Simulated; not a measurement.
# O6TlYSr2, r2SCAN: a self-consistent calculation at fixed positions

Program: an electronic-structure code (development build), plane waves with its own PAW datasets. The cell is a known structure type with other elements put in, at an estimated volume. It was generated, and needn't be a real material.

## Input

Lengths are in Å, energies in eV and positions fractional. Keys for the starting density, mixing and convergence are left out.

```yaml
crystal:
  lattice:
    - [0.0, 5.937985, 0.0]
    - [5.937985, 0.0, 0.0]
    - [2.968993, 2.968993, -4.224204]
  atoms:
    - { symbol: O, position: [0.2426, 0.2426, 0.5148] }
    - { symbol: O, position: [0.7574, 0.7574, 0.4852] }
    - { symbol: Tl, position: [0.5, 0.5, 0.0] }
    - { symbol: "Y", position: [0.0, 0.0, 0.0] }
    - { symbol: Sr, position: [0.75, 0.25, 0.5] }
    - { symbol: Sr, position: [0.25, 0.75, 0.5] }
    - { symbol: O, position: [0.2187, 0.2689, 0.0] }
    - { symbol: O, position: [0.2689, 0.7813, 0.0] }
    - { symbol: O, position: [0.7813, 0.7311, 0.0] }
    - { symbol: O, position: [0.7311, 0.2187, 0.0] }
kpoints:
  mp_grid: { grid: [4, 4, 4], shift: [0.0, 0.0, 0.5] }
magnetization:
  spin_polarized: false
scf:
  occupations: { method: fermi_dirac }
  lower_state_search: "off"
hamiltonian:
  pseudopotentials: { kind: paw }
  xc: r2scan
basis:
  ecutwfc: 500
```

## Result

- Free energy: -25845.1692 eV per cell, -2584.5169 eV per atom (its zero depends on the PAW datasets)
- Energy extrapolated to zero smearing: -25845.1010 eV per cell
- Valence electrons: 80
- k-points at the start of the run: 12
- Spin: not polarised

Electrons near each atom are the smooth valence density's integral over a sphere (radii in Å: O 0.95, Tl 1.40, Y 1.40, Sr 1.40). The spheres may overlap, only waves up to 11 Å⁻¹ are summed, and the values aren't ionic charges.

| Atom | Electrons |
|---|---|
| O 1 | 5.66 |
| O 2 | 5.66 |
| Tl 3 | 11.52 |
| Y 4 | 9.84 |
| Sr 5 | 7.92 |
| Sr 6 | 7.92 |
| O 7 | 5.66 |
| O 8 | 5.66 |
| O 9 | 5.66 |
| O 10 | 5.66 |

Long-wave Fourier components of the smooth valence density, as its integral over the cell times exp(-iG·r), in electrons:

| h k l | d, Å | Re | Im |
|---|---|---|---|
| 0 1 0 | 4.858 | -0.48 | 0.00 |
| 0 1 1 | 4.858 | -0.48 | 0.00 |
| 1 0 0 | 4.858 | -0.48 | 0.00 |
| 1 0 1 | 4.858 | -0.48 | 0.00 |
| 0 0 1 | 4.224 | 14.2 | 0.00 |
| 1 1 1 | 4.199 | 13.6 | 0.00 |
| 1 -1 0 | 4.199 | 13.6 | 0.00 |
| 1 1 0 | 2.978 | 11.7 | 0.00 |
| 1 1 2 | 2.978 | 11.7 | 0.00 |
| 1 -1 1 | 2.978 | 11.7 | 0.00 |
| 1 -1 -1 | 2.978 | 11.7 | 0.00 |
| 0 2 1 | 2.969 | 13.0 | 0.00 |
| 2 0 1 | 2.969 | 13.0 | 0.00 |
| 0 1 2 | 2.545 | -1.87 | 0.00 |

This state isn't known to be the ground state.
